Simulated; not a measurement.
# CsF6Yb, PBE: a self-consistent calculation at fixed positions

Program: an electronic-structure code (development build), plane waves with its own PAW datasets. The cell is a known structure type with other elements put in, at an estimated volume. It was generated, and needn't be a real material.

## Input

Lengths are in Å, energies in eV and positions fractional. Keys for the starting density, mixing and convergence are left out.

```yaml
crystal:
  lattice:
    - [5.40120936, 0.0, 0.0]
    - [-0.51768624, 5.37634245, 0.0]
    - [-0.51768624, -0.56992341, 5.34605078]
  atoms:
    - { symbol: Cs, position: [0.5, 0.5, 0.5] }
    - { symbol: F, position: [0.6789, 0.8036, 0.0813] }
    - { symbol: F, position: [0.0813, 0.6789, 0.8036] }
    - { symbol: F, position: [0.8036, 0.0813, 0.6789] }
    - { symbol: F, position: [0.3211, 0.1964, 0.9187] }
    - { symbol: F, position: [0.9187, 0.3211, 0.1964] }
    - { symbol: F, position: [0.1964, 0.9187, 0.3211] }
    - { symbol: Yb, position: [0.0, 0.0, 0.0] }
kpoints:
  mp_grid: { grid: [4, 4, 4], shift: [0.0, 0.0, 0.0] }
magnetization:
  spin_polarized: true
scf:
  occupations: { method: gaussian, width: 0.0138 }
hamiltonian:
  pseudopotentials: { kind: paw }
  xc: pbe
basis:
  ecutwfc: 420
```

## Result

- Free energy: -24318.8706 eV per cell, -3039.8588 eV per atom (its zero depends on the PAW datasets)
- Energy extrapolated to zero smearing: -24318.8706 eV per cell
- Valence electrons: 75
- k-points at the start of the run: 14
- Spin: collinear
- Total spin moment of the cell: about 3.0 μB

Electrons near each atom are the smooth valence density's integral over a sphere (radii in Å: Cs 1.40, F 0.96, Yb 1.40). The spheres may overlap, only waves up to 11 Å⁻¹ are summed, and the values aren't ionic charges. The spin moments are the program's own, from other spheres that don't overlap.

| Atom | Electrons | Spin moment, μB |
|---|---|---|
| Cs 1 | 6.68 | 0.02 |
| F 2 | 6.61 | 0.28 |
| F 3 | 6.61 | 0.28 |
| F 4 | 6.61 | 0.28 |
| F 5 | 6.61 | 0.28 |
| F 6 | 6.61 | 0.28 |
| F 7 | 6.61 | 0.28 |
| Yb 8 | 22.47 | 1.22 |

Long-wave Fourier components of the smooth valence density, as its integral over the cell times exp(-iG·r), in electrons:

| h k l | d, Å | Re | Im |
|---|---|---|---|
| 1 0 0 | 5.346 | 24.4 | 0.00 |
| 0 1 0 | 5.346 | 24.4 | 0.00 |
| 0 0 1 | 5.346 | 24.4 | 0.00 |
| 1 -1 0 | 3.998 | 19.8 | 0.00 |
| 0 1 -1 | 3.998 | 19.8 | 0.00 |
| 1 0 -1 | 3.998 | 19.8 | 0.00 |
| 1 1 0 | 3.595 | 19.7 | 0.00 |
| 1 0 1 | 3.595 | 19.7 | 0.00 |
| 0 1 1 | 3.595 | 19.7 | 0.00 |
| 1 1 -1 | 3.202 | 18.1 | 0.00 |
| 1 -1 1 | 3.202 | 18.1 | 0.00 |
| 1 -1 -1 | 3.202 | 18.1 | 0.00 |
| 1 1 1 | 2.804 | -16.0 | 0.00 |
| 2 0 0 | 2.673 | 8.30 | 0.00 |

This state isn't known to be the ground state.
